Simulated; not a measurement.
# Ru2Li2S2O8, r2SCAN: a self-consistent calculation at fixed positions

Program: an electronic-structure code (development build), plane waves with its own PAW datasets. The cell is a known structure type with other elements put in, at an estimated volume. It was generated, and needn't be a real material.

## Input

Lengths are in Å, energies in eV and positions fractional. Keys for the starting density, mixing and convergence are left out.

```yaml
crystal:
  lattice:
    - [2.38300716, 4.12748538, 0.0]
    - [-2.38300716, 4.12748538, 0.0]
    - [0.0, 0.0, 7.92228412]
  atoms:
    - { symbol: Ru, position: [0.0, 0.0, 0.0] }
    - { symbol: Ru, position: [0.0, 0.0, 0.5] }
    - { symbol: Li, position: [0.33333, 0.33334, 0.311] }
    - { symbol: Li, position: [0.66667, 0.66666, 0.811] }
    - { symbol: S, position: [0.33333, 0.33334, 0.70785] }
    - { symbol: S, position: [0.66667, 0.66666, 0.20785] }
    - { symbol: O, position: [0.33333, 0.33334, 0.5411] }
    - { symbol: O, position: [0.66667, 0.66666, 0.0411] }
    - { symbol: O, position: [0.3589, 0.0622, 0.7615] }
    - { symbol: O, position: [0.9378, 0.4211, 0.2615] }
    - { symbol: O, position: [0.5789, 0.3589, 0.7615] }
    - { symbol: O, position: [0.6411, 0.9378, 0.2615] }
    - { symbol: O, position: [0.0622, 0.5789, 0.7615] }
    - { symbol: O, position: [0.4211, 0.6411, 0.2615] }
kpoints:
  mp_grid: { grid: [4, 4, 3], shift: [0.0, 0.0, 0.5] }
magnetization:
  spin_polarized: false
scf:
  occupations: { method: gaussian, width: 0.0162 }
  lower_state_search: "off"
hamiltonian:
  pseudopotentials: { kind: paw }
  xc: r2scan
basis:
  ecutwfc: 500
```

## Result

- Free energy: -18531.1093 eV per cell, -1323.6507 eV per atom (its zero depends on the PAW datasets)
- Energy extrapolated to zero smearing: -18531.1050 eV per cell
- Valence electrons: 98
- k-points at the start of the run: 8
- Spin: not polarised

Electrons near each atom are the smooth valence density's integral over a sphere (radii in Å: Ru 1.40, Li 1.40, S 1.32, O 0.95). The spheres may overlap, only waves up to 11 Å⁻¹ are summed, and the values aren't ionic charges.

| Atom | Electrons |
|---|---|
| Ru 1 | 14.49 |
| Ru 2 | 14.49 |
| Li 3 | 5.15 |
| Li 4 | 5.15 |
| S 5 | 14.17 |
| S 6 | 14.17 |
| O 7 | 6.29 |
| O 8 | 6.29 |
| O 9 | 6.32 |
| O 10 | 6.32 |
| O 11 | 6.32 |
| O 12 | 6.32 |
| O 13 | 6.32 |
| O 14 | 6.32 |

Long-wave Fourier components of the smooth valence density, as its integral over the cell times exp(-iG·r), in electrons:

| h k l | d, Å | Re | Im |
|---|---|---|---|
| 0 1 0 | 4.128 | 6.95 | 0.00 |
| 1 1 0 | 4.128 | 6.95 | 0.00 |
| 1 0 0 | 4.128 | 6.95 | 0.00 |
| 0 0 2 | 3.961 | -6.98 | -0.92 |
| 0 1 1 | 3.660 | 10.7 | 10.7 |
| 0 1 -1 | 3.660 | -10.7 | 10.7 |
| 1 0 1 | 3.660 | 10.7 | 10.7 |
| 1 0 -1 | 3.660 | -10.7 | 10.7 |
| 1 1 1 | 3.660 | -10.7 | -10.7 |
| 1 1 -1 | 3.660 | 10.7 | -10.7 |
| 0 1 2 | 2.858 | 23.0 | 1.20 |
| 0 1 -2 | 2.858 | 23.0 | -1.20 |
| 1 1 2 | 2.858 | 23.0 | 1.20 |
| 1 1 -2 | 2.858 | 23.0 | -1.20 |

This state isn't known to be the ground state.
